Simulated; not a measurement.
# Hg17Lu17, r2SCAN: a self-consistent calculation at fixed positions

Program: an electronic-structure code (development build), plane waves with its own PAW datasets. The cell is a slab in vacuum. It was generated, and needn't be a real material.

## Input

Lengths are in Å, energies in eV and positions fractional. Keys for the starting density, mixing and convergence are left out.

```yaml
crystal:
  lattice:
    - [3.701439, 0.0, 0.0]
    - [-0.017336, 3.688558, 0.0]
    - [0.0, 0.0, 76.216053]
  atoms:
    - { symbol: Hg, position: [0.894189, 0.06803, 0.014345] }
    - { symbol: Hg, position: [0.048266, 0.004713, 0.064565] }
    - { symbol: Hg, position: [0.029031, 0.02027, 0.109077] }
    - { symbol: Hg, position: [0.995104, 0.02972, 0.157587] }
    - { symbol: Hg, position: [0.128063, 0.017091, 0.210096] }
    - { symbol: Hg, position: [0.040875, 0.082665, 0.260629] }
    - { symbol: Hg, position: [0.075376, 0.029078, 0.305906] }
    - { symbol: Hg, position: [0.080451, 0.071517, 0.354725] }
    - { symbol: Hg, position: [0.997689, 0.172929, 0.402652] }
    - { symbol: Hg, position: [0.016736, 0.946079, 0.453492] }
    - { symbol: Hg, position: [0.033862, 0.186832, 0.502386] }
    - { symbol: Hg, position: [0.999043, 0.107457, 0.548307] }
    - { symbol: Hg, position: [0.1082, 0.145932, 0.601016] }
    - { symbol: Hg, position: [0.106964, 0.11693, 0.643981] }
    - { symbol: Hg, position: [0.081035, 0.189403, 0.701659] }
    - { symbol: Hg, position: [0.122897, 0.28401, 0.744917] }
    - { symbol: Hg, position: [0.097192, 0.15254, 0.798281] }
    - { symbol: Lu, position: [0.479053, 0.510962, 0.041058] }
    - { symbol: Lu, position: [0.538696, 0.586315, 0.080764] }
    - { symbol: Lu, position: [0.437841, 0.542447, 0.139061] }
    - { symbol: Lu, position: [0.532656, 0.539221, 0.175838] }
    - { symbol: Lu, position: [0.596417, 0.644322, 0.233799] }
    - { symbol: Lu, position: [0.575654, 0.643215, 0.281198] }
    - { symbol: Lu, position: [0.524956, 0.606453, 0.333047] }
    - { symbol: Lu, position: [0.564082, 0.650703, 0.380425] }
    - { symbol: Lu, position: [0.5408, 0.571927, 0.42629] }
    - { symbol: Lu, position: [0.5607, 0.643436, 0.477234] }
    - { symbol: Lu, position: [0.576953, 0.684765, 0.529752] }
    - { symbol: Lu, position: [0.603271, 0.567507, 0.576112] }
    - { symbol: Lu, position: [0.542936, 0.81659, 0.622618] }
    - { symbol: Lu, position: [0.570146, 0.737136, 0.670478] }
    - { symbol: Lu, position: [0.673194, 0.610458, 0.722058] }
    - { symbol: Lu, position: [0.644971, 0.668653, 0.771515] }
    - { symbol: Lu, position: [0.669523, 0.810718, 0.8217] }
kpoints:
  mp_grid: { grid: [5, 5, 1], shift: [0.0, 0.0, 0.0] }
magnetization:
  spin_polarized: false
scf:
  occupations: { method: fermi_dirac }
  lower_state_search: "off"
hamiltonian:
  pseudopotentials: { kind: paw }
  xc: r2scan
basis:
  ecutwfc: 500
```

## Result

- Free energy: -485723.4337 eV per cell, -14285.9833 eV per atom (its zero depends on the PAW datasets)
- Energy extrapolated to zero smearing: -485723.0750 eV per cell
- Valence electrons: 765
- k-points at the start of the run: 13
- Spin: not polarised

Electrons near each atom are the smooth valence density's integral over a sphere (radii in Å: Hg 1.40, Lu 1.40). The spheres may overlap, only waves up to 11 Å⁻¹ are summed, and the values aren't ionic charges.

| Atom | Electrons |
|---|---|
| Hg 1 | 18.53 |
| Hg 2 | 18.92 |
| Hg 3 | 18.57 |
| Hg 4 | 18.95 |
| Hg 5 | 18.61 |
| Hg 6 | 18.74 |
| Hg 7 | 18.67 |
| Hg 8 | 18.73 |
| Hg 9 | 18.77 |
| Hg 10 | 18.74 |
| Hg 11 | 18.63 |
| Hg 12 | 18.81 |
| Hg 13 | 18.81 |
| Hg 14 | 18.83 |
| Hg 15 | 18.71 |
| Hg 16 | 18.75 |
| Hg 17 | 18.72 |
| Lu 18 | 22.79 |
| Lu 19 | 22.93 |
| Lu 20 | 22.89 |
| Lu 21 | 22.86 |
| Lu 22 | 22.73 |
| Lu 23 | 22.80 |
| Lu 24 | 22.74 |
| Lu 25 | 22.77 |
| Lu 26 | 22.74 |
| Lu 27 | 22.78 |
| Lu 28 | 22.84 |
| Lu 29 | 22.71 |
| Lu 30 | 23.03 |
| Lu 31 | 22.65 |
| Lu 32 | 22.91 |
| Lu 33 | 22.68 |
| Lu 34 | 22.73 |

Long-wave Fourier components of the smooth valence density, as its integral over the cell times exp(-iG·r), in electrons:

| h k l | d, Å | Re | Im |
|---|---|---|---|
| 0 0 1 | 76.216 | -128 | -73.7 |
| 0 0 2 | 38.108 | -61.7 | -110 |
| 0 0 3 | 25.405 | -1.67 | -98.9 |
| 0 0 4 | 19.054 | 18.3 | -65.8 |
| 0 0 5 | 15.243 | 23.8 | -12.9 |
| 0 0 6 | 12.703 | -7.29 | -0.27 |
| 0 0 7 | 10.888 | -14.5 | -15.1 |
| 0 0 8 | 9.527 | -15.6 | -36.0 |
| 0 0 9 | 8.469 | -44.5 | -32.4 |
| 0 0 10 | 7.622 | -18.0 | -21.3 |
| 0 0 11 | 6.929 | 25.2 | 30.4 |
| 0 0 12 | 6.351 | 4.42 | 33.9 |
| 0 0 13 | 5.863 | 15.1 | -9.79 |
| 0 0 14 | 5.444 | 1.14 | -19.5 |

This state isn't known to be the ground state.
